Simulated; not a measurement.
# SmB6, PBE: a self-consistent calculation at fixed positions

Program: an electronic-structure code (development build), plane waves with its own PAW datasets. The cell matches entry 2104765 of the Crystallography Open Database, at 0.999 times its volume per atom.

## Input

Lengths are in Å, energies in eV and positions fractional. Keys for the starting density, mixing and convergence are left out.

```yaml
crystal:
  lattice:
    - [4.133067, 0.0, 0.0]
    - [0.0, 4.133067, 0.0]
    - [0.0, 0.0, 4.133067]
  atoms:
    - { symbol: Sm, position: [0.5, 0.5, 0.5] }
    - { symbol: B, position: [0.0, 0.0, 0.29823] }
    - { symbol: B, position: [0.0, 0.0, 0.70177] }
    - { symbol: B, position: [0.29823, 0.0, 0.0] }
    - { symbol: B, position: [0.70177, 0.0, 0.0] }
    - { symbol: B, position: [0.0, 0.29823, 0.0] }
    - { symbol: B, position: [0.0, 0.70177, 0.0] }
kpoints:
  mp_grid: { grid: [4, 4, 4], shift: [0.5, 0.5, 0.5] }
magnetization:
  spin_polarized: false
scf:
  occupations: { method: fermi_dirac }
  lower_state_search: "off"
hamiltonian:
  pseudopotentials: { kind: paw }
  xc: pbe
basis:
  ecutwfc: 420
```

## Result

- Free energy: -9179.1010 eV per cell, -1311.3001 eV per atom (its zero depends on the PAW datasets)
- Energy extrapolated to zero smearing: -9178.7082 eV per cell
- Valence electrons: 34
- k-points at the start of the run: 4
- Spin: not polarised

Electrons near each atom are the smooth valence density's integral over a sphere (radii in Å: Sm 1.40, B 1.15). The spheres may overlap, only waves up to 11 Å⁻¹ are summed, and the values aren't ionic charges.

| Atom | Electrons |
|---|---|
| Sm 1 | 13.63 |
| B 2 | 3.62 |
| B 3 | 3.62 |
| B 4 | 3.62 |
| B 5 | 3.62 |
| B 6 | 3.62 |
| B 7 | 3.62 |

Long-wave Fourier components of the smooth valence density, as its integral over the cell times exp(-iG·r), in electrons:

| h k l | d, Å | Re | Im |
|---|---|---|---|
| 0 0 1 | 4.133 | -4.19 | 0.00 |
| 0 1 0 | 4.133 | -4.19 | 0.00 |
| 1 0 0 | 4.133 | -4.19 | 0.00 |
| 0 1 1 | 2.922 | 9.52 | 0.00 |
| 0 1 -1 | 2.922 | 9.52 | 0.00 |
| 1 0 1 | 2.922 | 9.52 | 0.00 |
| 1 0 -1 | 2.922 | 9.52 | 0.00 |
| 1 1 0 | 2.922 | 9.52 | 0.00 |
| 1 -1 0 | 2.922 | 9.52 | 0.00 |
| 1 1 1 | 2.386 | -8.44 | 0.00 |
| 1 1 -1 | 2.386 | -8.44 | 0.00 |
| 1 -1 1 | 2.386 | -8.44 | 0.00 |
| 1 -1 -1 | 2.386 | -8.44 | 0.00 |
| 0 0 2 | 2.067 | 6.88 | 0.00 |

This state isn't known to be the ground state.
